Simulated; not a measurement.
# Tm2Rh4Ge4, PBE: a self-consistent calculation at fixed positions

Program: an electronic-structure code (development build), plane waves with its own PAW datasets. The cell is strained, with displaced atoms. It was generated, and needn't be a real material.

## Input

Lengths are in Å, energies in eV and positions fractional. Keys for the starting density, mixing and convergence are left out.

```yaml
crystal:
  lattice:
    - [0.023604, 8.110807, -0.076104]
    - [4.024149, 0.011802, 0.000223]
    - [2.017698, 2.081034, -5.027354]
  atoms:
    - { symbol: Tm, position: [0.017519, 0.973689, 0.997908] }
    - { symbol: Tm, position: [0.507346, 0.00927, 0.045765] }
    - { symbol: Rh, position: [0.378644, 0.27297, 0.47014] }
    - { symbol: Rh, position: [0.881463, 0.193074, 0.474022] }
    - { symbol: Rh, position: [0.154334, 0.817844, 0.438157] }
    - { symbol: Rh, position: [0.634814, 0.711975, 0.493496] }
    - { symbol: Ge, position: [0.174879, 0.452381, 0.267068] }
    - { symbol: Ge, position: [0.692008, 0.322156, 0.283522] }
    - { symbol: Ge, position: [0.337591, 0.676332, 0.697902] }
    - { symbol: Ge, position: [0.780273, 0.598326, 0.801089] }
kpoints:
  mp_grid: { grid: [3, 5, 4], shift: [0.5, 0.5, 0.0] }
magnetization:
  spin_polarized: false
scf:
  occupations: { method: fermi_dirac }
  lower_state_search: "off"
hamiltonian:
  pseudopotentials: { kind: paw }
  xc: pbe
basis:
  ecutwfc: 420
```

## Result

- Free energy: -68617.6812 eV per cell, -6861.7681 eV per atom (its zero depends on the PAW datasets)
- Energy extrapolated to zero smearing: -68617.2886 eV per cell
- Valence electrons: 170
- k-points at the start of the run: 31
- Spin: not polarised

Electrons near each atom are the smooth valence density's integral over a sphere (radii in Å: Tm 1.40, Rh 1.40, Ge 1.40). The spheres may overlap, only waves up to 11 Å⁻¹ are summed, and the values aren't ionic charges.

| Atom | Electrons |
|---|---|
| Tm 1 | 20.91 |
| Tm 2 | 20.97 |
| Rh 3 | 16.81 |
| Rh 4 | 16.71 |
| Rh 5 | 16.94 |
| Rh 6 | 16.85 |
| Ge 7 | 14.26 |
| Ge 8 | 14.11 |
| Ge 9 | 13.70 |
| Ge 10 | 13.30 |

Long-wave Fourier components of the smooth valence density, as its integral over the cell times exp(-iG·r), in electrons:

| h k l | d, Å | Re | Im |
|---|---|---|---|
| 1 0 0 | 7.468 | -4.50 | -0.48 |
| 1 0 1 | 5.203 | 0.29 | 3.21 |
| 0 0 1 | 5.008 | -21.1 | -17.3 |
| 2 0 1 | 3.783 | 9.35 | -9.53 |
| 0 1 0 | 3.734 | 11.1 | 4.37 |
| 2 0 0 | 3.734 | 0.92 | -6.93 |
| 0 1 1 | 3.734 | 3.26 | -0.86 |
| 1 0 -1 | 3.565 | 9.26 | 5.77 |
| 1 1 1 | 3.561 | 1.93 | 3.88 |
| 1 -1 0 | 3.545 | -1.50 | -3.86 |
| 1 1 0 | 3.167 | 14.0 | -2.07 |
| 1 -1 -1 | 3.155 | -4.60 | -22.5 |
| 2 1 1 | 2.865 | 25.9 | -13.0 |
| 2 -1 0 | 2.848 | 24.7 | 4.53 |

This state isn't known to be the ground state.
